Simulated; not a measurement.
# Ga10Mn4, r2SCAN: a self-consistent calculation at fixed positions

Program: an electronic-structure code (development build), plane waves with its own PAW datasets. The cell is strained, with displaced atoms. It was generated, and needn't be a real material.

## Input

Lengths are in Å, energies in eV and positions fractional. Keys for the starting density, mixing and convergence are left out.

```yaml
crystal:
  lattice:
    - [9.024114, -0.005748, -0.092263]
    - [-0.005748, 8.670556, -0.100541]
    - [-0.028217, -0.030749, 2.678825]
  atoms:
    - { symbol: Ga, position: [0.486506, 0.978779, 0.039055] }
    - { symbol: Ga, position: [0.007561, 0.499532, 0.013619] }
    - { symbol: Ga, position: [0.196949, 0.06579, 0.966493] }
    - { symbol: Ga, position: [0.937953, 0.214124, 0.981471] }
    - { symbol: Ga, position: [0.800422, 0.957576, 0.029632] }
    - { symbol: Ga, position: [0.055282, 0.825023, 0.002921] }
    - { symbol: Ga, position: [0.717593, 0.431602, 0.002948] }
    - { symbol: Ga, position: [0.450519, 0.302583, 0.095575] }
    - { symbol: Ga, position: [0.28649, 0.563226, 0.050847] }
    - { symbol: Ga, position: [0.55852, 0.705471, 0.975184] }
    - { symbol: Mn, position: [0.672197, 0.171127, 0.452847] }
    - { symbol: Mn, position: [0.841207, 0.669982, 0.533523] }
    - { symbol: Mn, position: [0.322111, 0.815895, 0.490959] }
    - { symbol: Mn, position: [0.164152, 0.334288, 0.466861] }
kpoints:
  mp_grid: { grid: [2, 2, 7], shift: [0.0, 0.5, 0.0] }
magnetization:
  spin_polarized: false
scf:
  occupations: { method: gaussian, width: 0.1159 }
  lower_state_search: "off"
hamiltonian:
  pseudopotentials: { kind: paw }
  xc: r2scan
basis:
  ecutwfc: 500
```

## Result

- Free energy: -53515.6688 eV per cell, -3822.5478 eV per atom (its zero depends on the PAW datasets)
- Energy extrapolated to zero smearing: -53515.6216 eV per cell
- Valence electrons: 190
- k-points at the start of the run: 14
- Spin: not polarised

Electrons near each atom are the smooth valence density's integral over a sphere (radii in Å: Ga 1.40, Mn 1.40). The spheres may overlap, only waves up to 11 Å⁻¹ are summed, and the values aren't ionic charges.

| Atom | Electrons |
|---|---|
| Ga 1 | 12.38 |
| Ga 2 | 12.56 |
| Ga 3 | 12.21 |
| Ga 4 | 12.29 |
| Ga 5 | 12.23 |
| Ga 6 | 12.23 |
| Ga 7 | 12.20 |
| Ga 8 | 12.10 |
| Ga 9 | 12.28 |
| Ga 10 | 12.12 |
| Mn 11 | 14.70 |
| Mn 12 | 14.55 |
| Mn 13 | 14.73 |
| Mn 14 | 14.75 |

Long-wave Fourier components of the smooth valence density, as its integral over the cell times exp(-iG·r), in electrons:

| h k l | d, Å | Re | Im |
|---|---|---|---|
| 1 0 0 | 9.023 | 4.50 | -0.84 |
| 0 1 0 | 8.669 | -0.12 | -0.61 |
| 1 -1 0 | 6.256 | -14.3 | 2.96 |
| 1 1 0 | 6.246 | -6.05 | -1.67 |
| 2 0 0 | 4.511 | -8.52 | 0.57 |
| 0 2 0 | 4.334 | -9.42 | 4.90 |
| 2 -1 0 | 4.005 | 19.9 | -1.79 |
| 2 1 0 | 3.999 | -17.9 | 1.78 |
| 1 -2 0 | 3.909 | -11.8 | -0.98 |
| 1 2 0 | 3.904 | 20.2 | -0.79 |
| 2 -2 0 | 3.128 | -16.3 | -7.74 |
| 2 2 0 | 3.123 | -11.9 | 6.02 |
| 3 0 0 | 3.007 | -5.37 | -0.92 |
| 0 3 0 | 2.890 | 2.87 | 2.30 |

This state isn't known to be the ground state.
